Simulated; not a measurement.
# Ge2Tm6H4, r2SCAN: a self-consistent calculation at fixed positions

Program: an electronic-structure code (development build), plane waves with its own PAW datasets. The cell is a slab in vacuum. It was generated, and needn't be a real material.

## Input

Lengths are in Å, energies in eV and positions fractional. Keys for the starting density, mixing and convergence are left out.

```yaml
crystal:
  lattice:
    - [4.897312, 0.0, 0.0]
    - [-0.029007, 10.688834, 0.0]
    - [0.0, 0.0, 15.816849]
  atoms:
    - { symbol: Ge, position: [0.751655, 0.616063, 0.045822] }
    - { symbol: Ge, position: [0.255056, 0.228673, 0.039063] }
    - { symbol: Tm, position: [0.747829, 0.034777, 0.040648] }
    - { symbol: Tm, position: [0.252936, 0.810987, 0.042258] }
    - { symbol: Tm, position: [0.749339, 0.315998, 0.144428] }
    - { symbol: Tm, position: [0.260168, 0.035719, 0.196478] }
    - { symbol: Tm, position: [0.263688, 0.537023, 0.148858] }
    - { symbol: Tm, position: [0.748988, 0.81513, 0.196968] }
    - { symbol: H, position: [0.994749, 0.92715, 0.119576] }
    - { symbol: H, position: [0.50855, 0.425208, 0.221279] }
    - { symbol: H, position: [0.004334, 0.426578, 0.22237] }
    - { symbol: H, position: [0.505361, 0.9275, 0.119626] }
kpoints:
  mp_grid: { grid: [4, 2, 1], shift: [0.0, 0.0, 0.0] }
magnetization:
  spin_polarized: false
scf:
  occupations: { method: gaussian, width: 0.1031 }
  lower_state_search: standard
hamiltonian:
  pseudopotentials: { kind: paw }
  xc: r2scan
basis:
  ecutwfc: 500
```

## Result

- Free energy: -86200.5726 eV per cell, -7183.3811 eV per atom (its zero depends on the PAW datasets)
- Energy extrapolated to zero smearing: -86200.3037 eV per cell
- Valence electrons: 170
- k-points at the start of the run: 6
- Spin: not polarised

Electrons near each atom are the smooth valence density's integral over a sphere (radii in Å: Ge 1.40, Tm 1.40, H 0.66). The spheres may overlap, only waves up to 11 Å⁻¹ are summed, and the values aren't ionic charges.

| Atom | Electrons |
|---|---|
| Ge 1 | 12.77 |
| Ge 2 | 12.75 |
| Tm 3 | 20.89 |
| Tm 4 | 20.87 |
| Tm 5 | 20.83 |
| Tm 6 | 20.89 |
| Tm 7 | 20.85 |
| Tm 8 | 20.90 |
| H 9 | 0.75 |
| H 10 | 0.69 |
| H 11 | 0.68 |
| H 12 | 0.76 |

Long-wave Fourier components of the smooth valence density, as its integral over the cell times exp(-iG·r), in electrons:

| h k l | d, Å | Re | Im |
|---|---|---|---|
| 0 0 1 | 15.817 | 114 | -101 |
| 0 1 0 | 10.689 | 21.2 | 11.4 |
| 0 1 1 | 8.856 | 19.1 | -2.12 |
| 0 1 -1 | 8.856 | 7.57 | 15.5 |
| 0 0 2 | 7.908 | 13.1 | -105 |
| 0 1 2 | 6.357 | 7.29 | 0.09 |
| 0 1 -2 | 6.357 | 3.29 | 2.59 |
| 0 2 0 | 5.344 | 4.25 | 4.65 |
| 0 0 3 | 5.272 | -27.6 | -38.9 |
| 0 2 1 | 5.063 | 7.96 | -11.0 |
| 0 2 -1 | 5.063 | -11.7 | 5.18 |
| 1 0 0 | 4.897 | -3.98 | 0.21 |
| 0 1 3 | 4.728 | 12.5 | 14.1 |
| 0 1 -3 | 4.728 | 19.3 | -1.51 |

This state isn't known to be the ground state.
